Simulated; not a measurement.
# Li2Sn2InGe, a composed functional: a self-consistent calculation at fixed positions

Program: an electronic-structure code (development build), plane waves with its own PAW datasets. The cell is a crystal's, with a point defect. It was generated, and needn't be a real material.

## Input

Lengths are in Å, energies in eV and positions fractional. Keys for the starting density, mixing and convergence are left out.

```yaml
crystal:
  lattice:
    - [-6.300077, 3.117345, 2.929088]
    - [3.308893, -0.006558, 3.253355]
    - [3.267599, 3.317729, 0.034737]
  atoms:
    - { symbol: Li, position: [0.225175, 0.769599, 0.655032] }
    - { symbol: Li, position: [0.743576, 0.303061, 0.177819] }
    - { symbol: Sn, position: [0.993497, 0.914004, 0.062272] }
    - { symbol: Sn, position: [0.539056, 0.555044, 0.522212] }
    - { symbol: In, position: [0.108807, 0.351203, 0.391553] }
    - { symbol: Ge, position: [0.663301, 0.863935, 0.883148] }
kpoints:
  mp_grid: { grid: [3, 5, 5], shift: [0.0, 0.0, 0.0] }
magnetization:
  spin_polarized: false
scf:
  occupations: { method: cold, width: 0.0246 }
  lower_state_search: "off"
hamiltonian:
  pseudopotentials: { kind: paw }
  xc:
    exchange: { pbe: { weight: 1.0, kappa: 0.648, mu: 0.1265 } }
    correlation: pbesol
basis:
  ecutwfc: 420
```

## Result

- Free energy: -22088.3362 eV per cell, -3681.3894 eV per atom (its zero depends on the PAW datasets)
- Energy extrapolated to zero smearing: -22088.3361 eV per cell
- Valence electrons: 61
- k-points at the start of the run: 38
- Spin: not polarised

Electrons near each atom are the smooth valence density's integral over a sphere (radii in Å: Li 1.40, Sn 1.40, In 1.40, Ge 1.40). The spheres may overlap, only waves up to 11 Å⁻¹ are summed, and the values aren't ionic charges.

| Atom | Electrons |
|---|---|
| Li 1 | 2.69 |
| Li 2 | 2.86 |
| Sn 3 | 12.54 |
| Sn 4 | 12.27 |
| In 5 | 11.70 |
| Ge 6 | 13.13 |

Long-wave Fourier components of the smooth valence density, as its integral over the cell times exp(-iG·r), in electrons:

| h k l | d, Å | Re | Im |
|---|---|---|---|
| 1 0 0 | 7.129 | 2.96 | 7.32 |
| 0 0 1 | 3.974 | 0.12 | -1.01 |
| 1 -1 -1 | 3.960 | 4.17 | -4.95 |
| 0 1 0 | 3.914 | 0.53 | 9.41 |
| 1 -1 0 | 3.789 | 18.1 | 14.3 |
| 0 1 1 | 3.777 | 13.7 | 15.6 |
| 1 0 -1 | 3.720 | 14.7 | 24.1 |
| 2 0 0 | 3.564 | 10.5 | -22.3 |
| 1 0 1 | 3.267 | 1.46 | -1.08 |
| 2 -1 -1 | 3.214 | 4.23 | 2.53 |
| 1 1 0 | 3.158 | 0.37 | -0.84 |
| 2 -1 0 | 2.970 | -5.13 | 0.82 |
| 1 1 1 | 2.939 | -2.54 | 7.26 |
| 2 0 -1 | 2.880 | -6.04 | 9.51 |

This state isn't known to be the ground state.
